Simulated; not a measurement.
# Bi7SbRb2, PBE: a self-consistent calculation at fixed positions

Program: an electronic-structure code (development build), plane waves with its own PAW datasets. The cell is a crystal's, with a point defect. It was generated, and needn't be a real material.

## Input

Lengths are in Å, energies in eV and positions fractional. Keys for the starting density, mixing and convergence are left out.

```yaml
crystal:
  lattice:
    - [0.059287, 5.488822, -0.0228]
    - [6.479248, -2.675673, -0.033139]
    - [-1.636956, 2.765866, -9.86891]
  atoms:
    - { symbol: Bi, position: [0.34737, 0.234855, 0.437566] }
    - { symbol: Bi, position: [0.655528, 0.742327, 0.511116] }
    - { symbol: Sb, position: [0.15981, 0.239393, 0.924663] }
    - { symbol: Bi, position: [0.811633, 0.718259, 0.023254] }
    - { symbol: Bi, position: [0.167276, 0.983666, 0.692907] }
    - { symbol: Bi, position: [0.90548, 0.107645, 0.348152] }
    - { symbol: Bi, position: [0.552392, 0.181999, 0.076414] }
    - { symbol: Bi, position: [0.402266, 0.821868, 0.870895] }
    - { symbol: Rb, position: [0.183297, 0.666451, 0.290482] }
    - { symbol: Rb, position: [0.87512, 0.339219, 0.71932] }
kpoints:
  mp_grid: { grid: [4, 3, 2], shift: [0.0, 0.0, 0.0] }
magnetization:
  spin_polarized: false
scf:
  occupations: { method: fermi_dirac }
  lower_state_search: "off"
hamiltonian:
  pseudopotentials: { kind: paw }
  xc: pbe
basis:
  ecutwfc: 420
```

## Result

- Free energy: -99793.1389 eV per cell, -9979.3139 eV per atom (its zero depends on the PAW datasets)
- Energy extrapolated to zero smearing: -99793.0341 eV per cell
- Valence electrons: 138
- k-points at the start of the run: 14
- Spin: not polarised

Electrons near each atom are the smooth valence density's integral over a sphere (radii in Å: Bi 1.40, Sb 1.40, Rb 1.40). The spheres may overlap, only waves up to 11 Å⁻¹ are summed, and the values aren't ionic charges.

| Atom | Electrons |
|---|---|
| Bi 1 | 12.97 |
| Bi 2 | 12.81 |
| Sb 3 | 13.14 |
| Bi 4 | 12.76 |
| Bi 5 | 12.94 |
| Bi 6 | 12.95 |
| Bi 7 | 12.79 |
| Bi 8 | 12.82 |
| Rb 9 | 7.49 |
| Rb 10 | 7.51 |

Long-wave Fourier components of the smooth valence density, as its integral over the cell times exp(-iG·r), in electrons:

| h k l | d, Å | Re | Im |
|---|---|---|---|
| 0 0 1 | 9.868 | 4.92 | 5.51 |
| 0 1 0 | 6.424 | 24.9 | -7.16 |
| 0 1 -1 | 5.827 | 4.81 | -4.09 |
| 0 1 1 | 5.028 | -8.85 | 5.70 |
| 1 0 0 | 4.995 | -0.11 | -7.11 |
| 1 -1 1 | 4.935 | -10.4 | -8.21 |
| 0 0 2 | 4.934 | 19.6 | 19.1 |
| 1 0 1 | 4.862 | 10.3 | 1.93 |
| 1 -1 0 | 4.774 | 16.1 | -2.26 |
| 0 1 -2 | 4.256 | -10.7 | -1.59 |
| 1 0 -1 | 4.138 | -14.1 | -2.19 |
| 1 -1 2 | 4.125 | 3.55 | 1.67 |
| 1 0 2 | 3.920 | -1.48 | 17.7 |
| 1 -1 -1 | 3.857 | -14.5 | -4.79 |

This state isn't known to be the ground state.
